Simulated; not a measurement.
# F12Li2Cs4Ga2, PBE: a self-consistent calculation at fixed positions

Program: an electronic-structure code (development build), plane waves with its own PAW datasets. The cell is a crystal's, with a point defect. It was generated, and needn't be a real material.

## Input

Lengths are in Å, energies in eV and positions fractional. Keys for the starting density, mixing and convergence are left out.

```yaml
crystal:
  lattice:
    - [2.97183, 5.501708, -0.064659]
    - [-3.053412, 5.488043, 4.80274]
    - [3.046398, -5.605527, 4.92344]
  atoms:
    - { symbol: F, position: [0.00417, 0.249214, 0.253176] }
    - { symbol: Li, position: [0.005418, 0.744864, 0.74401] }
    - { symbol: Cs, position: [0.343001, 0.800724, 0.467825] }
    - { symbol: Cs, position: [0.335648, 0.302277, 0.973939] }
    - { symbol: Cs, position: [0.672699, 0.701822, 0.041824] }
    - { symbol: Cs, position: [0.66886, 0.199081, 0.528354] }
    - { symbol: F, position: [0.14036, 0.441087, 0.313264] }
    - { symbol: F, position: [0.132065, 0.957459, 0.81469] }
    - { symbol: F, position: [0.714056, 0.455347, 0.316931] }
    - { symbol: F, position: [0.725266, 0.94527, 0.817328] }
    - { symbol: F, position: [0.132337, 0.737759, 0.016852] }
    - { symbol: F, position: [0.142278, 0.239318, 0.523983] }
    - { symbol: F, position: [0.284769, 0.039525, 0.182628] }
    - { symbol: F, position: [0.272487, 0.55265, 0.69546] }
    - { symbol: F, position: [0.860269, 0.051357, 0.189953] }
    - { symbol: Li, position: [0.857487, 0.554217, 0.689969] }
    - { symbol: F, position: [0.837595, 0.771401, 0.469823] }
    - { symbol: F, position: [0.861676, 0.257579, 0.971031] }
    - { symbol: Ga, position: [0.998828, 0.003627, 0.00274] }
    - { symbol: Ga, position: [0.987438, 0.502753, 0.493107] }
kpoints:
  mp_grid: { grid: [4, 3, 3], shift: [0.0, 0.0, 0.0] }
magnetization:
  spin_polarized: false
scf:
  occupations: { method: cold, width: 0.1196 }
  lower_state_search: "off"
hamiltonian:
  pseudopotentials: { kind: paw }
  xc: pbe
basis:
  ecutwfc: 420
```

## Result

- Free energy: -40365.3104 eV per cell, -2018.2655 eV per atom (its zero depends on the PAW datasets)
- Energy extrapolated to zero smearing: -40365.3124 eV per cell
- Valence electrons: 152
- k-points at the start of the run: 19
- Spin: not polarised

Electrons near each atom are the smooth valence density's integral over a sphere (radii in Å: F 0.96, Li 1.40, Cs 1.40, Ga 1.40). The spheres may overlap, only waves up to 11 Å⁻¹ are summed, and the values aren't ionic charges.

| Atom | Electrons |
|---|---|
| F 1 | 6.65 |
| Li 2 | 4.01 |
| Cs 3 | 6.70 |
| Cs 4 | 6.70 |
| Cs 5 | 6.70 |
| Cs 6 | 6.71 |
| F 7 | 6.69 |
| F 8 | 6.73 |
| F 9 | 6.73 |
| F 10 | 6.74 |
| F 11 | 6.73 |
| F 12 | 6.69 |
| F 13 | 6.75 |
| F 14 | 6.72 |
| F 15 | 6.69 |
| Li 16 | 2.94 |
| F 17 | 6.70 |
| F 18 | 6.73 |
| Ga 19 | 13.54 |
| Ga 20 | 13.33 |

Long-wave Fourier components of the smooth valence density, as its integral over the cell times exp(-iG·r), in electrons:

| h k l | d, Å | Re | Im |
|---|---|---|---|
| 0 0 1 | 7.213 | 1.88 | -9.42 |
| 0 1 0 | 7.143 | 4.91 | -5.47 |
| 1 1 -1 | 5.523 | 48.7 | -3.34 |
| 0 1 -1 | 5.319 | 44.3 | -3.13 |
| 1 0 -1 | 5.303 | -1.41 | 5.11 |
| 1 0 0 | 5.255 | 44.5 | -1.45 |
| 1 1 0 | 5.204 | 2.44 | -3.02 |
| 0 1 1 | 4.862 | 16.5 | 4.15 |
| 1 1 -2 | 3.861 | -4.26 | 3.57 |
| 1 2 -1 | 3.801 | -0.83 | -0.23 |
| 1 0 -2 | 3.692 | 18.2 | 0.93 |
| 1 -1 0 | 3.659 | 3.18 | 8.35 |
| 1 0 1 | 3.644 | 5.53 | -5.68 |
| 1 2 0 | 3.608 | 11.3 | -2.34 |

This state isn't known to be the ground state.
